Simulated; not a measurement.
# PbGeS4Li2, PBE: a self-consistent calculation at fixed positions

Program: an electronic-structure code (development build), plane waves with its own PAW datasets. The cell is strained, with displaced atoms. It was generated, and needn't be a real material.

## Input

Lengths are in Å, energies in eV and positions fractional. Keys for the starting density, mixing and convergence are left out.

```yaml
crystal:
  lattice:
    - [-3.285659, 3.195892, 3.829917]
    - [3.266537, -3.408877, 3.992856]
    - [3.332739, 3.455957, -4.008928]
  atoms:
    - { symbol: Pb, position: [0.985502, 0.979729, 0.985085] }
    - { symbol: Ge, position: [0.50955, 0.494437, 0.032075] }
    - { symbol: S, position: [0.462111, 0.432791, 0.578774] }
    - { symbol: S, position: [0.512185, 0.105238, 0.935034] }
    - { symbol: S, position: [0.856129, 0.890408, 0.439053] }
    - { symbol: S, position: [0.139064, 0.537424, 0.012057] }
    - { symbol: Li, position: [0.742981, 0.239777, 0.498871] }
    - { symbol: Li, position: [0.250919, 0.734677, 0.51447] }
kpoints:
  mp_grid: { grid: [4, 4, 4], shift: [0.0, 0.5, 0.0] }
magnetization:
  spin_polarized: false
scf:
  occupations: { method: fermi_dirac, width: 0.011 }
  lower_state_search: "off"
hamiltonian:
  pseudopotentials: { kind: paw }
  xc: pbe
basis:
  ecutwfc: 420
```

## Result

- Free energy: -20224.7318 eV per cell, -2528.0915 eV per atom (its zero depends on the PAW datasets)
- Energy extrapolated to zero smearing: -20224.7318 eV per cell
- Valence electrons: 58
- k-points at the start of the run: 32
- Spin: not polarised

Electrons near each atom are the smooth valence density's integral over a sphere (radii in Å: Pb 1.40, Ge 1.40, S 1.32, Li 1.40). The spheres may overlap, only waves up to 11 Å⁻¹ are summed, and the values aren't ionic charges.

| Atom | Electrons |
|---|---|
| Pb 1 | 11.77 |
| Ge 2 | 13.09 |
| S 3 | 5.25 |
| S 4 | 5.37 |
| S 5 | 5.32 |
| S 6 | 5.33 |
| Li 7 | 2.88 |
| Li 8 | 2.90 |

Long-wave Fourier components of the smooth valence density, as its integral over the cell times exp(-iG·r), in electrons:

| h k l | d, Å | Re | Im |
|---|---|---|---|
| 0 1 -1 | 5.202 | -4.41 | -3.39 |
| 1 0 -1 | 5.052 | -2.42 | -2.04 |
| 0 1 0 | 5.031 | -2.70 | 0.23 |
| 1 0 0 | 4.932 | -4.54 | 1.00 |
| 0 0 1 | 4.715 | 17.5 | 0.72 |
| 1 -1 0 | 4.649 | 18.6 | -0.84 |
| 1 1 -1 | 3.907 | 9.34 | 2.15 |
| 1 -1 1 | 3.322 | 12.6 | -3.22 |
| 1 -1 -1 | 3.299 | 10.2 | 0.65 |
| 1 1 -2 | 3.072 | 20.4 | 14.3 |
| 0 2 -1 | 3.044 | 20.4 | -4.15 |
| 1 1 0 | 2.949 | 19.2 | 9.91 |
| 2 0 -1 | 2.941 | 20.5 | -6.81 |
| 0 1 -2 | 2.836 | -1.87 | -9.19 |

This state isn't known to be the ground state.
